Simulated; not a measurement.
# Bi2Zn2K4, a composed functional: a self-consistent calculation at fixed positions

Program: an electronic-structure code (development build), plane waves with its own PAW datasets. The cell is a known structure type with other elements put in, at an estimated volume. It was generated, and needn't be a real material.

## Input

Lengths are in Å, energies in eV and positions fractional. Keys for the starting density, mixing and convergence are left out.

```yaml
crystal:
  lattice:
    - [5.272246, 4.183847, 0.0]
    - [5.272246, -4.183847, 0.0]
    - [0.0, 0.0, -6.320704]
  atoms:
    - { symbol: Bi, position: [0.2302, 0.7698, 0.75] }
    - { symbol: Bi, position: [0.7698, 0.2302, 0.25] }
    - { symbol: Zn, position: [0.496, 0.496, 0.0] }
    - { symbol: Zn, position: [0.504, 0.504, 0.5] }
    - { symbol: K, position: [0.678, 0.976, 0.737] }
    - { symbol: K, position: [0.322, 0.024, 0.237] }
    - { symbol: K, position: [0.976, 0.678, 0.263] }
    - { symbol: K, position: [0.024, 0.322, 0.763] }
kpoints:
  mp_grid: { grid: [2, 2, 2], shift: [0, 0, 0] }
magnetization:
  spin_polarized: false
scf:
  occupations: { method: cold, width: 0.2962 }
hamiltonian:
  pseudopotentials: { kind: paw }
  xc:
    exchange: pbe
    correlation: pbe
    exx: { coeff: 0.471, omega: 0.272 }
basis:
  ecutwfc: 420
```

## Result

The hybrid ran on the mesh above. Its free energy and density were then corrected to a 3×3×3 mesh, by adding the change that a PBE run showed between the two meshes.

- Free energy: -37604.8062 eV per cell, -4700.6008 eV per atom (its zero depends on the PAW datasets)
- Valence electrons: 90
- k-points at the start of the run: 6
- Spin: not polarised

Electrons near each atom are the smooth valence density's integral over a sphere (radii in Å: Bi 1.40, Zn 1.40, K 1.40). The spheres may overlap, only waves up to 11 Å⁻¹ are summed, and the values aren't ionic charges.

| Atom | Electrons |
|---|---|
| Bi 1 | 12.93 |
| Bi 2 | 12.93 |
| Zn 3 | 11.02 |
| Zn 4 | 11.02 |
| K 5 | 7.85 |
| K 6 | 7.85 |
| K 7 | 7.85 |
| K 8 | 7.85 |

Long-wave Fourier components of the smooth valence density, as its integral over the cell times exp(-iG·r), in electrons:

| h k l | d, Å | Re | Im |
|---|---|---|---|
| 0 1 0 | 6.555 | -10.3 | 0.00 |
| 1 0 0 | 6.555 | -10.3 | 0.00 |
| 1 1 0 | 5.272 | 29.2 | 0.00 |
| 0 1 1 | 4.550 | -12.2 | -1.64 |
| 0 1 -1 | 4.550 | 12.2 | -1.64 |
| 1 0 1 | 4.550 | 12.2 | -1.64 |
| 1 0 -1 | 4.550 | -12.2 | -1.64 |
| 1 -1 0 | 4.184 | -8.77 | 0.00 |
| 1 1 1 | 4.049 | 0.00 | -0.70 |
| 1 1 -1 | 4.049 | 0.00 | -0.70 |
| 1 -1 1 | 3.489 | -17.0 | 0.00 |
| 1 -1 -1 | 3.489 | 17.0 | 0.00 |
| 0 2 0 | 3.277 | 4.57 | 0.00 |
| 2 0 0 | 3.277 | 4.57 | 0.00 |

This state isn't known to be the ground state.
